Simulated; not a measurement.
# Mn2O2, PBE +U: a self-consistent calculation at fixed positions

Program: an electronic-structure code (development build), plane waves with its own PAW datasets. The cell is a known structure type with other elements put in, at an estimated volume. It was generated, and needn't be a real material.

## Input

Lengths are in Å, energies in eV and positions fractional. Keys for the starting density, mixing and convergence are left out.

```yaml
crystal:
  lattice:
    - [4.54398098, 2.27199049, 2.27199049]
    - [2.27199049, 4.54398098, 2.27199049]
    - [2.27199049, 2.27199049, 4.54398098]
  atoms:
    - { symbol: Mn, position: [0.0, 0.0, 0.0], spin: 5.0 }
    - { symbol: Mn, position: [0.5, 0.5, 0.5], spin: -5.0 }
    - { symbol: O, position: [0.25, 0.25, 0.25] }
    - { symbol: O, position: [0.75, 0.75, 0.75] }
kpoints:
  mp_grid: { grid: [7, 7, 7], shift: [0.5, 0.5, 0.5] }
magnetization:
  spin_polarized: true
scf:
  occupations: { method: fermi_dirac }
hamiltonian:
  pseudopotentials: { kind: paw }
  xc: pbe
  hubbard:
    projectors: all-electron-ortho-atomic
    sites: [{ species: Mn, l: d, u_eff: 2.78 }]
basis:
  ecutwfc: 420
```

## Result

- Free energy: -8931.5671 eV per cell, -2232.8918 eV per atom (its zero depends on the PAW datasets)
- Energy extrapolated to zero smearing: -8931.5671 eV per cell
- Valence electrons: 42
- k-points at the start of the run: 44
- Spin: collinear
- Total spin moment of the cell: about 0.0 μB

Electrons near each atom are the smooth valence density's integral over a sphere (radii in Å: Mn 1.40, O 0.95). The spheres may overlap, only waves up to 11 Å⁻¹ are summed, and the values aren't ionic charges. The spin moments are the program's own, from other spheres that don't overlap.

| Atom | Electrons | Spin moment, μB |
|---|---|---|
| Mn 1 | 14.00 | 4.26 |
| Mn 2 | 14.00 | -4.26 |
| O 3 | 5.64 | 0.00 |
| O 4 | 5.64 | 0.00 |

Long-wave Fourier components of the smooth valence density, as its integral over the cell times exp(-iG·r), in electrons:

| h k l | d, Å | Re | Im |
|---|---|---|---|
| 2 2 2 | 2.623 | 10.8 | 0.00 |
| 0 1 1 | 2.623 | 10.8 | 0.00 |
| 1 0 1 | 2.623 | 10.8 | 0.00 |
| 1 1 0 | 2.623 | 10.8 | 0.00 |
| 1 1 2 | 2.272 | 24.2 | 0.00 |
| 1 2 1 | 2.272 | 24.2 | 0.00 |
| 2 1 1 | 2.272 | 24.2 | 0.00 |
| 2 3 3 | 1.607 | 15.8 | 0.00 |
| 0 1 -1 | 1.607 | 15.8 | 0.00 |
| 1 0 -1 | 1.607 | 15.8 | 0.00 |
| 1 -1 0 | 1.607 | 15.8 | 0.00 |
| 3 2 3 | 1.607 | 15.8 | 0.00 |
| 3 3 2 | 1.607 | 15.8 | 0.00 |
| 1 2 3 | 1.370 | 6.33 | 0.00 |

This state isn't known to be the ground state.
